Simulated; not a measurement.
# B16N15C, PBE: a self-consistent calculation at fixed positions

Program: an electronic-structure code (development build), plane waves with its own PAW datasets. The cell is a slab in vacuum. It was generated, and needn't be a real material.

## Input

Lengths are in Å, energies in eV and positions fractional. Keys for the starting density, mixing and convergence are left out.

```yaml
crystal:
  lattice:
    - [10.01847132, 0.0, 0.0]
    - [-5.00923566, 8.67625067, 0.0]
    - [0.0, 0.0, 12.0]
  atoms:
    - { symbol: B, position: [0.004991939, 0.002495969, 0.5] }
    - { symbol: B, position: [0.0, 0.25, 0.5] }
    - { symbol: B, position: [0.0, 0.5, 0.5] }
    - { symbol: B, position: [0.0, 0.75, 0.5] }
    - { symbol: B, position: [0.25, 0.0, 0.5] }
    - { symbol: B, position: [0.25, 0.25, 0.5] }
    - { symbol: B, position: [0.25, 0.5, 0.5] }
    - { symbol: B, position: [0.25, 0.75, 0.5] }
    - { symbol: B, position: [0.5, 0.0, 0.5] }
    - { symbol: B, position: [0.5, 0.25, 0.5] }
    - { symbol: B, position: [0.5, 0.5, 0.5] }
    - { symbol: B, position: [0.5, 0.75, 0.5] }
    - { symbol: B, position: [0.747504031, 0.002495969, 0.5] }
    - { symbol: B, position: [0.75, 0.25, 0.5] }
    - { symbol: B, position: [0.75, 0.5, 0.5] }
    - { symbol: B, position: [0.747504031, 0.745008061, 0.5] }
    - { symbol: "N", position: [0.083333333, 0.166666667, 0.5] }
    - { symbol: "N", position: [0.083333333, 0.416666667, 0.5] }
    - { symbol: "N", position: [0.083333333, 0.666666667, 0.5] }
    - { symbol: "N", position: [0.083333333, 0.916666667, 0.5] }
    - { symbol: "N", position: [0.333333333, 0.166666667, 0.5] }
    - { symbol: "N", position: [0.333333333, 0.416666667, 0.5] }
    - { symbol: "N", position: [0.333333333, 0.666666667, 0.5] }
    - { symbol: "N", position: [0.333333333, 0.916666667, 0.5] }
    - { symbol: "N", position: [0.583333333, 0.166666667, 0.5] }
    - { symbol: "N", position: [0.583333333, 0.416666667, 0.5] }
    - { symbol: "N", position: [0.583333333, 0.666666667, 0.5] }
    - { symbol: "N", position: [0.583333333, 0.916666667, 0.5] }
    - { symbol: "N", position: [0.833333333, 0.166666667, 0.5] }
    - { symbol: "N", position: [0.833333333, 0.416666667, 0.5] }
    - { symbol: "N", position: [0.833333333, 0.666666667, 0.5] }
    - { symbol: C, position: [0.833333333, 0.916666667, 0.5], spin: 1.0 }
kpoints:
  mp_grid: { grid: [2, 2, 1], shift: [0.0, 0.0, 0.0] }
magnetization:
  spin_polarized: true
scf:
  occupations: { method: fermi_dirac }
hamiltonian:
  pseudopotentials: { kind: paw }
  xc: pbe
basis:
  ecutwfc: 420
```

## Result

- Free energy: -8541.3595 eV per cell, -266.9175 eV per atom (its zero depends on the PAW datasets)
- Energy extrapolated to zero smearing: -8541.3506 eV per cell
- Valence electrons: 127
- k-points at the start of the run: 2
- Spin: collinear
- Total spin moment of the cell: about 0.9 μB

Electrons near each atom are the smooth valence density's integral over a sphere (radii in Å: B 1.15, N 1.02, C 1.06). The spheres may overlap, only waves up to 11 Å⁻¹ are summed, and the values aren't ionic charges. The spin moments are the program's own, from other spheres that don't overlap.

| Atom | Electrons | Spin moment, μB |
|---|---|---|
| B 1 | 4.51 | 0.00 |
| B 2 | 4.49 | 0.00 |
| B 3 | 4.50 | 0.00 |
| B 4 | 4.49 | 0.00 |
| B 5 | 4.50 | 0.00 |
| B 6 | 4.50 | 0.00 |
| B 7 | 4.50 | 0.00 |
| B 8 | 4.50 | 0.00 |
| B 9 | 4.50 | 0.00 |
| B 10 | 4.50 | 0.00 |
| B 11 | 4.50 | 0.00 |
| B 12 | 4.49 | 0.00 |
| B 13 | 4.51 | 0.00 |
| B 14 | 4.50 | 0.00 |
| B 15 | 4.50 | 0.00 |
| B 16 | 4.51 | 0.00 |
| N 17 | 5.54 | 0.01 |
| N 18 | 5.52 | 0.01 |
| N 19 | 5.52 | 0.01 |
| N 20 | 5.54 | 0.01 |
| N 21 | 5.52 | 0.01 |
| N 22 | 5.52 | 0.00 |
| N 23 | 5.52 | 0.01 |
| N 24 | 5.52 | 0.00 |
| N 25 | 5.52 | 0.01 |
| N 26 | 5.52 | 0.01 |
| N 27 | 5.54 | 0.01 |
| N 28 | 5.54 | 0.01 |
| N 29 | 5.54 | 0.01 |
| N 30 | 5.52 | 0.00 |
| N 31 | 5.54 | 0.01 |
| C 32 | 4.48 | 0.20 |

Long-wave Fourier components of the smooth valence density, as its integral over the cell times exp(-iG·r), in electrons:

| h k l | d, Å | Re | Im |
|---|---|---|---|
| 0 0 1 | 12.000 | -123 | 0.00 |
| 0 1 0 | 8.676 | -0.90 | -0.56 |
| 1 0 0 | 8.676 | -0.56 | -0.90 |
| 1 -1 0 | 8.676 | -0.90 | -0.56 |
| 0 1 1 | 7.031 | 0.89 | 0.56 |
| 0 1 -1 | 7.031 | 0.89 | 0.56 |
| 1 0 1 | 7.031 | 0.56 | 0.89 |
| 1 0 -1 | 7.031 | 0.56 | 0.89 |
| 1 -1 1 | 7.031 | 0.89 | 0.56 |
| 1 -1 -1 | 7.031 | 0.89 | 0.56 |
| 0 0 2 | 6.000 | 110 | 0.00 |
| 1 1 0 | 5.009 | 0.00 | -1.17 |
| 1 -2 0 | 5.009 | -1.17 | 0.00 |
| 2 -1 0 | 5.009 | 0.00 | -1.17 |

This state isn't known to be the ground state.
